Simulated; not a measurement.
# OF, a composed functional: a self-consistent calculation at fixed positions

Program: an electronic-structure code (development build), plane waves with its own PAW datasets. The system is an isolated atom, molecule or cluster in a periodic box.

## Input

Lengths are in Å, energies in eV and positions fractional. Keys for the starting density, mixing and convergence are left out.

```yaml
crystal:
  lattice:
    - [10.209014, 0.0, 0.0]
    - [0.0, 9.790112, 0.0]
    - [0.0, 0.0, 10.901647]
  atoms:
    - { symbol: O, position: [0.046846, 0.251513, 0.87618] }
    - { symbol: F, position: [0.150373, 0.338299, 0.782795] }
kpoints:
  mp_grid: { grid: [1, 1, 1], shift: [0.0, 0.0, 0.0] }
magnetization:
  spin_polarized: false
scf:
  occupations: { method: fermi_dirac }
  lower_state_search: "off"
hamiltonian:
  pseudopotentials: { kind: paw }
  xc: { exchange: { slater: 0.74, rpw86: 0.26 }, correlation: pbe }
basis:
  ecutwfc: 420
```

## Result

- Free energy: -1337.8149 eV per cell, -668.9075 eV per atom (its zero depends on the PAW datasets)
- Energy extrapolated to zero smearing: -1337.7025 eV per cell
- Valence electrons: 13
- k-points at the start of the run: 1
- Spin: not polarised

Electrons near each atom are the smooth valence density's integral over a sphere (radii in Å: O 0.95, F 0.96). The spheres may overlap, only waves up to 11 Å⁻¹ are summed, and the values aren't ionic charges.

| Atom | Electrons |
|---|---|
| O 1 | 5.05 |
| F 2 | 6.37 |

Long-wave Fourier components of the smooth valence density, as its integral over the cell times exp(-iG·r), in electrons:

| h k l | d, Å | Re | Im |
|---|---|---|---|
| 0 0 1 | 10.902 | 5.53 | 10.8 |
| 1 0 0 | 10.209 | 9.53 | -7.23 |
| 0 1 0 | 9.790 | -3.66 | -11.6 |
| 1 0 1 | 7.452 | 11.0 | 5.32 |
| 1 0 -1 | 7.452 | -1.84 | -9.90 |
| 0 1 1 | 7.284 | 8.70 | -8.60 |
| 0 1 -1 | 7.284 | -10.3 | -1.66 |
| 1 1 0 | 7.066 | -8.33 | -5.79 |
| 1 -1 0 | 7.066 | 4.09 | 11.5 |
| 1 1 1 | 5.929 | 1.58 | -11.2 |
| 1 1 -1 | 5.929 | -6.61 | 3.74 |
| 1 -1 1 | 5.929 | -7.93 | 8.39 |
| 1 -1 -1 | 5.929 | 11.1 | 1.43 |
| 0 0 2 | 5.451 | -5.81 | 7.88 |

This state isn't known to be the ground state.
